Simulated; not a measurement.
# Cu4Rb4O4, revPBE: a self-consistent calculation at fixed positions

Program: an electronic-structure code (development build), plane waves with its own PAW datasets. The cell matches entry 1536955 of the Crystallography Open Database, at 1.027 times its volume per atom.

## Input

Lengths are in Å, energies in eV and positions fractional. Keys for the starting density, mixing and convergence are left out.

```yaml
crystal:
  lattice:
    - [-4.81257716, 4.81257716, 2.93163174]
    - [4.81257716, -4.81257716, 2.93163174]
    - [4.81257716, 4.81257716, -2.93163174]
  atoms:
    - { symbol: Cu, position: [0.1354, 0.1354, 0.2708] }
    - { symbol: Cu, position: [0.1354, 0.8646, 0.0] }
    - { symbol: Cu, position: [0.8646, 0.8646, 0.7292] }
    - { symbol: Cu, position: [0.8646, 0.1354, 0.0] }
    - { symbol: Rb, position: [0.1923, 0.5, 0.6923] }
    - { symbol: Rb, position: [0.5, 0.8077, 0.3077] }
    - { symbol: Rb, position: [0.8077, 0.5, 0.3077] }
    - { symbol: Rb, position: [0.5, 0.1923, 0.6923] }
    - { symbol: O, position: [0.0, 0.2697, 0.2697] }
    - { symbol: O, position: [0.2697, 0.0, 0.2697] }
    - { symbol: O, position: [0.0, 0.7303, 0.7303] }
    - { symbol: O, position: [0.7303, 0.0, 0.7303] }
kpoints:
  mp_grid: { grid: [4, 4, 3], shift: [0.5, 0.5, 0.5] }
magnetization:
  spin_polarized: false
scf:
  occupations: { method: fermi_dirac }
  lower_state_search: "off"
hamiltonian:
  pseudopotentials: { kind: paw }
  xc: revpbe
basis:
  ecutwfc: 420
```

## Result

- Free energy: -41880.4916 eV per cell, -3490.0410 eV per atom (its zero depends on the PAW datasets)
- Energy extrapolated to zero smearing: -41880.4912 eV per cell
- Valence electrons: 136
- k-points at the start of the run: 16
- Spin: not polarised

Electrons near each atom are the smooth valence density's integral over a sphere (radii in Å: Cu 1.40, Rb 1.40, O 0.95). The spheres may overlap, only waves up to 11 Å⁻¹ are summed, and the values aren't ionic charges.

| Atom | Electrons |
|---|---|
| Cu 1 | 19.11 |
| Cu 2 | 19.11 |
| Cu 3 | 19.11 |
| Cu 4 | 19.11 |
| Rb 5 | 7.48 |
| Rb 6 | 7.48 |
| Rb 7 | 7.48 |
| Rb 8 | 7.48 |
| O 9 | 5.65 |
| O 10 | 5.65 |
| O 11 | 5.65 |
| O 12 | 5.65 |

Long-wave Fourier components of the smooth valence density, as the integral over the cell of the density times exp(-iG·r), in electrons:

| h k l | d, Å | Re | Im |
|---|---|---|---|
| 0 0 1 | 6.806 | 17.6 | 0.00 |
| 1 -1 0 | 6.806 | 17.6 | 0.00 |
| 0 1 0 | 5.007 | 46.5 | 0.00 |
| 0 1 -1 | 5.007 | 46.5 | 0.00 |
| 1 0 0 | 5.007 | 46.5 | 0.00 |
| 1 0 -1 | 5.007 | 46.5 | 0.00 |
| 1 -1 1 | 4.813 | -5.38 | 0.00 |
| 1 -1 -1 | 4.813 | -5.38 | 0.00 |
| 0 1 1 | 3.470 | -5.13 | 0.00 |
| 0 1 -2 | 3.470 | -5.13 | 0.00 |
| 1 0 1 | 3.470 | -5.13 | 0.00 |
| 1 0 -2 | 3.470 | -5.13 | 0.00 |
| 1 -2 0 | 3.470 | -5.13 | 0.00 |
| 1 -2 1 | 3.470 | -5.13 | 0.00 |

This state isn't known to be the ground state.
